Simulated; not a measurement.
# BCeRh3, a composed functional: a self-consistent calculation at fixed positions

Program: an electronic-structure code (development build), plane waves with its own PAW datasets. The cell matches entry 1511033 of the Crystallography Open Database, at 0.973 times its volume per atom.

## Input

Lengths are in Å, energies in eV and positions fractional. Keys for the starting density, mixing and convergence are left out.

```yaml
crystal:
  lattice:
    - [4.17506154, 0.0, 0.0]
    - [0.0, 4.17506154, 0.0]
    - [0.0, 0.0, 4.17506154]
  atoms:
    - { symbol: B, position: [0.5, 0.5, 0.5] }
    - { symbol: Ce, position: [0.0, 0.0, 0.0], spin: 1.0 }
    - { symbol: Rh, position: [0.0, 0.5, 0.5], spin: -1.0 }
    - { symbol: Rh, position: [0.5, 0.0, 0.5], spin: 1.0 }
    - { symbol: Rh, position: [0.5, 0.5, 0.0], spin: -1.0 }
kpoints:
  mp_grid: { grid: [4, 4, 4], shift: [0, 0, 0] }
magnetization:
  spin_polarized: true
scf:
  occupations: { method: gaussian, width: 0.0103 }
hamiltonian:
  pseudopotentials: { kind: paw }
  xc:
    exchange: pbe
    correlation: pbe
    exx: { coeff: 0.421, omega: 0.176 }
basis:
  ecutwfc: 420
```

## Result

- Free energy: -25961.1078 eV per cell, -5192.2216 eV per atom (its zero depends on the PAW datasets)
- Energy extrapolated to zero smearing: -25961.1078 eV per cell
- Valence electrons: 66
- k-points at the start of the run: 18
- Spin: collinear
- Total spin moment of the cell: about -0.1 μB

Electrons near each atom are the smooth valence density's integral over a sphere (radii in Å: B 1.15, Ce 1.40, Rh 1.40). The spheres may overlap, only waves up to 11 Å⁻¹ are summed, and the values aren't ionic charges. The spin moments are the program's own, from other spheres that don't overlap.

| Atom | Electrons | Spin moment, μB |
|---|---|---|
| B 1 | 3.40 | -0.09 |
| Ce 2 | 9.45 | -1.06 |
| Rh 3 | 16.61 | 0.42 |
| Rh 4 | 16.63 | 0.36 |
| Rh 5 | 16.61 | 0.41 |

Long-wave Fourier components of the smooth valence density, as its integral over the cell times exp(-iG·r), in electrons:

| h k l | d, Å | Re | Im |
|---|---|---|---|
| 0 0 1 | 4.175 | -8.18 | 0.00 |
| 0 1 0 | 4.175 | -8.17 | 0.00 |
| 1 0 0 | 4.175 | -8.18 | 0.00 |
| 0 1 1 | 2.952 | -4.92 | 0.00 |
| 0 1 -1 | 2.952 | -4.92 | 0.00 |
| 1 0 1 | 2.952 | -4.91 | 0.00 |
| 1 0 -1 | 2.952 | -4.91 | 0.00 |
| 1 1 0 | 2.952 | -4.92 | 0.00 |
| 1 -1 0 | 2.952 | -4.92 | 0.00 |
| 1 1 1 | 2.410 | 27.8 | 0.00 |
| 1 1 -1 | 2.410 | 27.8 | 0.00 |
| 1 -1 1 | 2.410 | 27.8 | 0.00 |
| 1 -1 -1 | 2.410 | 27.8 | 0.00 |
| 0 0 2 | 2.087 | 23.7 | 0.00 |

A later search on this cell and these settings reached a lower state, so the state above isn't the ground state. An open f shell has many self-consistent states, and a run often ends in a higher one.
